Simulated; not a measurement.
# Mo, LC-ωPBE: a self-consistent calculation at fixed positions

Program: an electronic-structure code (development build), plane waves with its own PAW datasets. The system is an isolated atom, molecule or cluster in a periodic box.

## Input

Lengths are in Å, energies in eV and positions fractional. Keys for the starting density, mixing and convergence are left out.

```yaml
crystal:
  lattice:
    - [9.909376, 0.0, 0.0]
    - [0.0, 9.909376, 0.0]
    - [0.0, 0.0, 9.909376]
  atoms:
    - { symbol: Mo, position: [0.5, 0.5, 0.5], spin: 6.0 }
kpoints:
  mp_grid: { grid: [1, 1, 1], shift: [0, 0, 0] }
magnetization:
  spin_polarized: true
scf:
  occupations: { method: gaussian, width: 0.02 }
hamiltonian:
  pseudopotentials: { kind: paw }
  xc: lc_wpbe
basis:
  ecutwfc: 420
```

## Result

- Free energy: -4948.7248 eV per cell, -4948.7248 eV per atom (its zero depends on the PAW datasets)
- Valence electrons: 14
- k-points at the start of the run: 1
- Spin: collinear
- Total spin moment of the cell: about 6.0 μB

Electrons near each atom are the smooth valence density's integral over a sphere (radii in Å: Mo 1.40). The spheres may overlap, only waves up to 11 Å⁻¹ are summed, and the values aren't ionic charges. The spin moments are the program's own, from other spheres that don't overlap.

| Atom | Electrons | Spin moment, μB |
|---|---|---|
| Mo 1 | 12.28 | 5.99 |

Long-wave Fourier components of the smooth valence density, as its integral over the cell times exp(-iG·r), in electrons:

| h k l | d, Å | Re | Im |
|---|---|---|---|
| 0 0 1 | 9.909 | -13.1 | 0.00 |
| 0 1 0 | 9.909 | -13.1 | 0.00 |
| 1 0 0 | 9.909 | -13.1 | 0.00 |
| 0 1 1 | 7.007 | 12.3 | 0.00 |
| 0 1 -1 | 7.007 | 12.3 | 0.00 |
| 1 0 1 | 7.007 | 12.3 | 0.00 |
| 1 0 -1 | 7.007 | 12.3 | 0.00 |
| 1 1 0 | 7.007 | 12.3 | 0.00 |
| 1 -1 0 | 7.007 | 12.3 | 0.00 |
| 1 1 1 | 5.721 | -11.6 | 0.00 |
| 1 1 -1 | 5.721 | -11.6 | 0.00 |
| 1 -1 1 | 5.721 | -11.6 | 0.00 |
| 1 -1 -1 | 5.721 | -11.6 | 0.00 |
| 0 0 2 | 4.955 | 11.0 | 0.00 |

This state isn't known to be the ground state.
